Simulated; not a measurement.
# Be2P4As, PBE: a self-consistent calculation at fixed positions

Program: an electronic-structure code (development build), plane waves with its own PAW datasets. The cell is a crystal's, with a point defect. It was generated, and needn't be a real material.

## Input

Lengths are in Å, energies in eV and positions fractional. Keys for the starting density, mixing and convergence are left out.

```yaml
crystal:
  lattice:
    - [5.23519, 0.031034, 0.019254]
    - [0.035852, 6.024832, 0.046476]
    - [0.010998, 0.022979, 2.979547]
  atoms:
    - { symbol: Be, position: [0.004591, 0.997858, 0.016581] }
    - { symbol: Be, position: [0.5051, 0.496745, 0.487036] }
    - { symbol: P, position: [0.144314, 0.377598, 0.001304] }
    - { symbol: P, position: [0.841341, 0.63038, 0.992292] }
    - { symbol: P, position: [0.657837, 0.127485, 0.494826] }
    - { symbol: P, position: [0.355437, 0.872182, 0.502442] }
    - { symbol: As, position: [0.602007, 0.305178, 0.035778] }
kpoints:
  mp_grid: { grid: [4, 3, 6], shift: [0.5, 0.0, 0.5] }
magnetization:
  spin_polarized: false
scf:
  occupations: { method: gaussian, width: 0.0667 }
  lower_state_search: "off"
hamiltonian:
  pseudopotentials: { kind: paw }
  xc: pbe
basis:
  ecutwfc: 420
```

## Result

- Free energy: -8053.3143 eV per cell, -1150.4735 eV per atom (its zero depends on the PAW datasets)
- Energy extrapolated to zero smearing: -8053.3107 eV per cell
- Valence electrons: 39
- k-points at the start of the run: 36
- Spin: not polarised

Electrons near each atom are the smooth valence density's integral over a sphere (radii in Å: Be 1.31, P 1.39, As 1.40). The spheres may overlap, only waves up to 11 Å⁻¹ are summed, and the values aren't ionic charges.

| Atom | Electrons |
|---|---|
| Be 1 | 1.80 |
| Be 2 | 2.96 |
| P 3 | 4.68 |
| P 4 | 4.69 |
| P 5 | 6.73 |
| P 6 | 4.47 |
| As 7 | 16.04 |

Long-wave Fourier components of the smooth valence density, as its integral over the cell times exp(-iG·r), in electrons:

| h k l | d, Å | Re | Im |
|---|---|---|---|
| 0 1 0 | 6.024 | -4.61 | -12.4 |
| 1 0 0 | 5.235 | -10.3 | 8.02 |
| 1 1 0 | 3.975 | 7.23 | 6.21 |
| 1 -1 0 | 3.929 | -5.87 | -10.9 |
| 0 2 0 | 3.012 | -6.83 | 6.46 |
| 0 0 1 | 2.979 | 9.63 | -2.37 |
| 0 1 1 | 2.687 | -8.14 | -7.78 |
| 0 1 -1 | 2.654 | -3.81 | -9.02 |
| 1 2 0 | 2.624 | 6.25 | -9.02 |
| 2 0 0 | 2.617 | 1.63 | -8.96 |
| 1 -2 0 | 2.598 | 5.13 | 0.33 |
| 1 0 1 | 2.597 | -2.37 | 6.92 |
| 1 0 -1 | 2.581 | -4.89 | 3.48 |
| 2 1 0 | 2.411 | -11.3 | 0.56 |

This state isn't known to be the ground state.
